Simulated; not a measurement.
# Cd4Se2O6, r2SCAN: a self-consistent calculation at fixed positions

Program: an electronic-structure code (development build), plane waves with its own PAW datasets. The cell is a known structure type with other elements put in, at an estimated volume. It was generated, and needn't be a real material.

## Input

Lengths are in Å, energies in eV and positions fractional. Keys for the starting density, mixing and convergence are left out.

```yaml
crystal:
  lattice:
    - [5.761277, 0.0, 0.0]
    - [0.0, 10.226798, 0.0]
    - [0.0, 0.0, 3.625214]
  atoms:
    - { symbol: Cd, position: [0.1907, 0.5528, 0.0] }
    - { symbol: Cd, position: [0.8093, 0.4472, 0.0] }
    - { symbol: Cd, position: [0.8093, 0.0528, 0.0] }
    - { symbol: Cd, position: [0.1907, 0.9472, 0.0] }
    - { symbol: Se, position: [0.4452, 0.25, 0.4991] }
    - { symbol: Se, position: [0.5548, 0.75, 0.4991] }
    - { symbol: O, position: [0.501, 0.13, 0.878] }
    - { symbol: O, position: [0.499, 0.87, 0.878] }
    - { symbol: O, position: [0.499, 0.63, 0.878] }
    - { symbol: O, position: [0.501, 0.37, 0.878] }
    - { symbol: O, position: [0.734, 0.25, 0.438] }
    - { symbol: O, position: [0.266, 0.75, 0.438] }
kpoints:
  mp_grid: { grid: [3, 2, 5], shift: [0.5, 0.5, 0.0] }
magnetization:
  spin_polarized: false
scf:
  occupations: { method: fermi_dirac }
  lower_state_search: "off"
hamiltonian:
  pseudopotentials: { kind: paw }
  xc: r2scan
basis:
  ecutwfc: 500
```

## Result

- Free energy: -47430.8209 eV per cell, -3952.5684 eV per atom (its zero depends on the PAW datasets)
- Energy extrapolated to zero smearing: -47430.8206 eV per cell
- Valence electrons: 148
- k-points at the start of the run: 6
- Spin: not polarised

Electrons near each atom are the smooth valence density's integral over a sphere (radii in Å: Cd 1.40, Se 1.40, O 0.95). The spheres may overlap, only waves up to 11 Å⁻¹ are summed, and the values aren't ionic charges.

| Atom | Electrons |
|---|---|
| Cd 1 | 18.88 |
| Cd 2 | 18.88 |
| Cd 3 | 18.88 |
| Cd 4 | 18.88 |
| Se 5 | 15.94 |
| Se 6 | 15.94 |
| O 7 | 5.72 |
| O 8 | 5.72 |
| O 9 | 5.72 |
| O 10 | 5.72 |
| O 11 | 5.76 |
| O 12 | 5.76 |

Long-wave Fourier components of the smooth valence density, as its integral over the cell times exp(-iG·r), in electrons:

| h k l | d, Å | Re | Im |
|---|---|---|---|
| 1 0 0 | 5.761 | -23.8 | 0.00 |
| 0 2 0 | 5.113 | 14.7 | 0.00 |
| 1 1 0 | 5.020 | 22.5 | 0.00 |
| 1 -1 0 | 5.020 | -22.5 | 0.00 |
| 1 2 0 | 3.824 | 43.0 | 0.00 |
| 1 -2 0 | 3.824 | 43.0 | 0.00 |
| 0 0 1 | 3.625 | 41.9 | 9.90 |
| 1 0 1 | 3.068 | 28.0 | -12.4 |
| 1 0 -1 | 3.068 | 28.0 | 12.4 |
| 0 2 1 | 2.957 | 70.6 | 3.03 |
| 0 2 -1 | 2.957 | 70.6 | -3.03 |
| 1 1 1 | 2.939 | 15.1 | -3.14 |
| 1 1 -1 | 2.939 | 15.1 | 3.14 |
| 1 -1 1 | 2.939 | -15.1 | 3.14 |

This state isn't known to be the ground state.
